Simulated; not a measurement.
# VIr3, HSE06: a self-consistent calculation at fixed positions

Program: an electronic-structure code (development build), plane waves with its own PAW datasets. The cell matches entry 1538096 of the Crystallography Open Database, at 1.027 times its volume per atom.

## Input

Lengths are in Å, energies in eV and positions fractional. Keys for the starting density, mixing and convergence are left out.

```yaml
crystal:
  lattice:
    - [3.84454031, 0.0, 0.0]
    - [0.0, 3.84454031, 0.0]
    - [0.0, 0.0, 3.84454031]
  atoms:
    - { symbol: V, position: [0.0, 0.0, 0.0], spin: 2.0 }
    - { symbol: Ir, position: [0.0, 0.5, 0.5], spin: -1.0 }
    - { symbol: Ir, position: [0.5, 0.0, 0.5], spin: 1.0 }
    - { symbol: Ir, position: [0.5, 0.5, 0.0], spin: -1.0 }
kpoints:
  mp_grid: { grid: [5, 5, 5], shift: [0, 0, 0] }
magnetization:
  spin_polarized: true
scf:
  occupations: { method: fermi_dirac }
hamiltonian:
  pseudopotentials: { kind: paw }
  xc: hse06
basis:
  ecutwfc: 420
```

## Result

- Free energy: -38723.9451 eV per cell, -9680.9863 eV per atom (its zero depends on the PAW datasets)
- Energy extrapolated to zero smearing: -38723.9223 eV per cell
- Valence electrons: 64
- k-points at the start of the run: 18
- Spin: collinear
- Total spin moment of the cell: about 0.2 μB

Electrons near each atom are the smooth valence density's integral over a sphere (radii in Å: V 1.40, Ir 1.40). The spheres may overlap, only waves up to 11 Å⁻¹ are summed, and the values aren't ionic charges. The spin moments are the program's own, from other spheres that don't overlap.

| Atom | Electrons | Spin moment, μB |
|---|---|---|
| V 1 | 12.34 | 0.51 |
| Ir 2 | 16.19 | -0.10 |
| Ir 3 | 16.19 | -0.10 |
| Ir 4 | 16.19 | -0.10 |

Long-wave Fourier components of the smooth valence density, as its integral over the cell times exp(-iG·r), in electrons:

| h k l | d, Å | Re | Im |
|---|---|---|---|
| 0 0 1 | 3.845 | -2.47 | 0.00 |
| 0 1 0 | 3.845 | -2.47 | 0.00 |
| 1 0 0 | 3.845 | -2.47 | 0.00 |
| 0 1 1 | 2.719 | -1.31 | 0.00 |
| 0 1 -1 | 2.719 | -1.31 | 0.00 |
| 1 0 1 | 2.719 | -1.32 | 0.00 |
| 1 0 -1 | 2.719 | -1.32 | 0.00 |
| 1 1 0 | 2.719 | -1.31 | 0.00 |
| 1 -1 0 | 2.719 | -1.31 | 0.00 |
| 1 1 1 | 2.220 | 26.4 | 0.00 |
| 1 1 -1 | 2.220 | 26.4 | 0.00 |
| 1 -1 1 | 2.220 | 26.4 | 0.00 |
| 1 -1 -1 | 2.220 | 26.4 | 0.00 |
| 0 0 2 | 1.922 | 21.0 | 0.00 |

This state isn't known to be the ground state.
